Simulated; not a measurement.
# MoO6CoSr2, PBE: a self-consistent calculation at fixed positions

Program: an electronic-structure code (development build), plane waves with its own PAW datasets. The cell matches entry 1541625 of the Crystallography Open Database, at 1.023 times its volume per atom.

## Input

Lengths are in Å, energies in eV and positions fractional. Keys for the starting density, mixing and convergence are left out.

```yaml
crystal:
  lattice:
    - [0.0, 3.989044, 3.989044]
    - [3.989044, 0.0, 3.989044]
    - [3.989044, 3.989044, 0.0]
  atoms:
    - { symbol: Mo, position: [0.0, 0.0, 0.0] }
    - { symbol: O, position: [0.75, 0.25, 0.25] }
    - { symbol: O, position: [0.25, 0.75, 0.25] }
    - { symbol: O, position: [0.25, 0.75, 0.75] }
    - { symbol: O, position: [0.75, 0.25, 0.75] }
    - { symbol: O, position: [0.25, 0.25, 0.75] }
    - { symbol: O, position: [0.75, 0.75, 0.25] }
    - { symbol: Co, position: [0.5, 0.5, 0.5] }
    - { symbol: Sr, position: [0.25, 0.25, 0.25] }
    - { symbol: Sr, position: [0.75, 0.75, 0.75] }
kpoints:
  mp_grid: { grid: [4, 4, 4], shift: [0.0, 0.0, 0.0] }
magnetization:
  spin_polarized: false
scf:
  occupations: { method: fermi_dirac }
  lower_state_search: "off"
hamiltonian:
  pseudopotentials: { kind: paw }
  xc: pbe
basis:
  ecutwfc: 420
```

## Result

- Free energy: -20582.0082 eV per cell, -2058.2008 eV per atom (its zero depends on the PAW datasets)
- Energy extrapolated to zero smearing: -20581.9257 eV per cell
- Valence electrons: 87
- k-points at the start of the run: 8
- Spin: not polarised

Electrons near each atom are the smooth valence density's integral over a sphere (radii in Å: Mo 1.40, O 0.95, Co 1.39, Sr 1.40). The spheres may overlap, only waves up to 11 Å⁻¹ are summed, and the values aren't ionic charges.

| Atom | Electrons |
|---|---|
| Mo 1 | 13.14 |
| O 2 | 5.67 |
| O 3 | 5.67 |
| O 4 | 5.67 |
| O 5 | 5.67 |
| O 6 | 5.67 |
| O 7 | 5.67 |
| Co 8 | 17.13 |
| Sr 9 | 8.00 |
| Sr 10 | 8.00 |

Long-wave Fourier components of the smooth valence density, as its integral over the cell times exp(-iG·r), in electrons:

| h k l | d, Å | Re | Im |
|---|---|---|---|
| 0 1 0 | 4.606 | -4.27 | 0.00 |
| 1 0 0 | 4.606 | -4.27 | 0.00 |
| 1 1 1 | 4.606 | -4.27 | 0.00 |
| 0 0 1 | 4.606 | -4.27 | 0.00 |
| 0 1 1 | 3.989 | 21.5 | 0.00 |
| 1 0 1 | 3.989 | 21.5 | 0.00 |
| 1 1 0 | 3.989 | 21.5 | 0.00 |
| 1 1 2 | 2.821 | 19.0 | 0.00 |
| 1 2 1 | 2.821 | 19.0 | 0.00 |
| 1 -1 0 | 2.821 | 19.0 | 0.00 |
| 2 1 1 | 2.821 | 19.0 | 0.00 |
| 0 1 -1 | 2.821 | 19.0 | 0.00 |
| 1 0 -1 | 2.821 | 19.0 | 0.00 |
| 0 1 2 | 2.405 | -5.23 | 0.00 |

This state isn't known to be the ground state.
